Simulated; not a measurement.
# Cl12Sb2Zr2, PBE: a self-consistent calculation at fixed positions

Program: an electronic-structure code (development build), plane waves with its own PAW datasets. The cell is a known structure type with other elements put in, then strained and with its atoms displaced. It was generated, and needn't be a real material.

## Input

Lengths are in Å, energies in eV and positions fractional. Keys for the starting density, mixing and convergence are left out.

```yaml
crystal:
  lattice:
    - [6.171083, 0.004541, 0.023795]
    - [0.004541, 6.249391, 0.012563]
    - [0.039889, 0.02106, 10.382992]
  atoms:
    - { symbol: Cl, position: [0.189797, 0.369978, 0.173378] }
    - { symbol: Cl, position: [0.642997, 0.222297, 0.659237] }
    - { symbol: Cl, position: [0.773055, 0.648335, 0.151163] }
    - { symbol: Cl, position: [0.371869, 0.760264, 0.664613] }
    - { symbol: Cl, position: [0.796042, 0.646384, 0.835163] }
    - { symbol: Cl, position: [0.346247, 0.787899, 0.356398] }
    - { symbol: Cl, position: [0.214479, 0.389114, 0.853665] }
    - { symbol: Cl, position: [0.66069, 0.228636, 0.346657] }
    - { symbol: Sb, position: [0.991584, 0.500339, 0.007159] }
    - { symbol: Sb, position: [0.514531, 0.989464, 0.492615] }
    - { symbol: Zr, position: [0.018674, 0.005701, 0.248582] }
    - { symbol: Zr, position: [0.024479, 0.022985, 0.750915] }
    - { symbol: Cl, position: [0.771074, 0.19755, 0.987846] }
    - { symbol: Cl, position: [0.82741, 0.796652, 0.503671] }
    - { symbol: Cl, position: [0.197698, 0.815078, 0.020245] }
    - { symbol: Cl, position: [0.21025, 0.226291, 0.498811] }
kpoints:
  mp_grid: { grid: [3, 3, 2], shift: [0.0, 0.0, 0.5] }
magnetization:
  spin_polarized: false
scf:
  occupations: { method: fermi_dirac }
  lower_state_search: "off"
hamiltonian:
  pseudopotentials: { kind: paw }
  xc: pbe
basis:
  ecutwfc: 420
```

## Result

- Free energy: -34298.4839 eV per cell, -2143.6552 eV per atom (its zero depends on the PAW datasets)
- Energy extrapolated to zero smearing: -34298.2916 eV per cell
- Valence electrons: 138
- k-points at the start of the run: 9
- Spin: not polarised

Electrons near each atom are the smooth valence density's integral over a sphere (radii in Å: Cl 1.28, Sb 1.40, Zr 1.40). The spheres may overlap, only waves up to 11 Å⁻¹ are summed, and the values aren't ionic charges.

| Atom | Electrons |
|---|---|
| Cl 1 | 6.37 |
| Cl 2 | 6.27 |
| Cl 3 | 6.38 |
| Cl 4 | 6.25 |
| Cl 5 | 6.30 |
| Cl 6 | 6.42 |
| Cl 7 | 6.38 |
| Cl 8 | 6.32 |
| Sb 9 | 13.83 |
| Sb 10 | 13.69 |
| Zr 11 | 9.76 |
| Zr 12 | 9.66 |
| Cl 13 | 6.27 |
| Cl 14 | 6.32 |
| Cl 15 | 6.30 |
| Cl 16 | 6.26 |

Long-wave Fourier components of the smooth valence density, as its integral over the cell times exp(-iG·r), in electrons:

| h k l | d, Å | Re | Im |
|---|---|---|---|
| 0 0 1 | 10.383 | -0.47 | -1.12 |
| 0 1 0 | 6.249 | 13.9 | 0.05 |
| 1 0 0 | 6.171 | 17.7 | -0.18 |
| 0 1 1 | 5.364 | -32.1 | -1.00 |
| 0 1 -1 | 5.345 | -33.1 | 1.01 |
| 1 0 1 | 5.323 | 32.1 | -1.30 |
| 1 0 -1 | 5.287 | 34.5 | 2.09 |
| 0 0 2 | 5.191 | 10.7 | 0.25 |
| 1 1 0 | 4.394 | -8.86 | -1.50 |
| 1 -1 0 | 4.388 | -11.0 | 0.73 |
| 1 1 1 | 4.059 | 0.12 | -0.22 |
| 1 -1 1 | 4.045 | -3.12 | -1.43 |
| 1 -1 -1 | 4.038 | -0.94 | -3.60 |
| 1 1 -1 | 4.035 | 1.28 | -1.90 |

This state isn't known to be the ground state.
